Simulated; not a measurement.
# Cl6Br2SbI3, a composed functional: a self-consistent calculation at fixed positions

Program: an electronic-structure code (development build), plane waves with its own PAW datasets. The cell is strained, with displaced atoms. It was generated, and needn't be a real material.

## Input

Lengths are in Å, energies in eV and positions fractional. Keys for the starting density, mixing and convergence are left out.

```yaml
crystal:
  lattice:
    - [6.943927, -0.005159, 6.7e-05]
    - [1.078752, 6.942667, -0.011422]
    - [0.9211, 0.11246, 7.423316]
  atoms:
    - { symbol: Cl, position: [0.720009, 0.68689, 0.444116] }
    - { symbol: Cl, position: [0.281196, 0.313758, 0.552378] }
    - { symbol: Cl, position: [0.84126, 0.226832, 0.493923] }
    - { symbol: Cl, position: [0.156138, 0.771781, 0.502701] }
    - { symbol: Br, position: [0.493982, 0.24024, 0.908819] }
    - { symbol: Br, position: [0.51796, 0.753928, 0.090802] }
    - { symbol: Sb, position: [0.008402, 0.503705, 0.502192] }
    - { symbol: I, position: [0.656023, 0.233911, 0.156519] }
    - { symbol: I, position: [0.338277, 0.769843, 0.82619] }
    - { symbol: I, position: [0.985721, 0.99461, 0.00421] }
    - { symbol: Cl, position: [0.104623, 0.48246, 0.206972] }
    - { symbol: Cl, position: [0.902214, 0.525444, 0.79818] }
kpoints:
  mp_grid: { grid: [3, 3, 3], shift: [0.0, 0.0, 0.0] }
magnetization:
  spin_polarized: false
scf:
  occupations: { method: fermi_dirac }
  lower_state_search: "off"
hamiltonian:
  pseudopotentials: { kind: paw }
  xc: { exchange: slater, correlation: lyp }
basis:
  ecutwfc: 420
```

## Result

- Free energy: -39621.2626 eV per cell, -3301.7719 eV per atom (its zero depends on the PAW datasets)
- Energy extrapolated to zero smearing: -39621.2624 eV per cell
- Valence electrons: 122
- k-points at the start of the run: 14
- Spin: not polarised

Electrons near each atom are the smooth valence density's integral over a sphere (radii in Å: Cl 1.28, Br 1.40, Sb 1.40, I 1.40). The spheres may overlap, only waves up to 11 Å⁻¹ are summed, and the values aren't ionic charges.

| Atom | Electrons |
|---|---|
| Cl 1 | 6.21 |
| Cl 2 | 6.27 |
| Cl 3 | 6.16 |
| Cl 4 | 6.22 |
| Br 5 | 6.16 |
| Br 6 | 6.01 |
| Sb 7 | 13.76 |
| I 8 | 15.12 |
| I 9 | 14.99 |
| I 10 | 15.00 |
| Cl 11 | 6.25 |
| Cl 12 | 6.24 |

Long-wave Fourier components of the smooth valence density, as its integral over the cell times exp(-iG·r), in electrons:

| h k l | d, Å | Re | Im |
|---|---|---|---|
| 0 0 1 | 7.423 | 6.94 | 0.31 |
| 0 1 0 | 6.943 | -9.30 | 1.11 |
| 1 0 0 | 6.813 | 14.4 | 0.70 |
| 1 0 1 | 5.348 | 1.95 | 2.90 |
| 1 1 0 | 5.275 | 13.2 | 3.36 |
| 0 1 1 | 5.106 | 10.8 | -0.89 |
| 0 1 -1 | 5.037 | 43.0 | -0.95 |
| 1 0 -1 | 4.745 | -32.3 | 3.24 |
| 1 -1 0 | 4.535 | -26.1 | 0.36 |
| 1 1 1 | 4.525 | 41.6 | 1.53 |
| 1 1 -1 | 4.105 | 16.9 | 1.29 |
| 1 -1 1 | 3.998 | 9.28 | -2.13 |
| 1 -1 -1 | 3.753 | 7.54 | 0.96 |
| 0 0 2 | 3.712 | 21.9 | -1.53 |

This state isn't known to be the ground state.
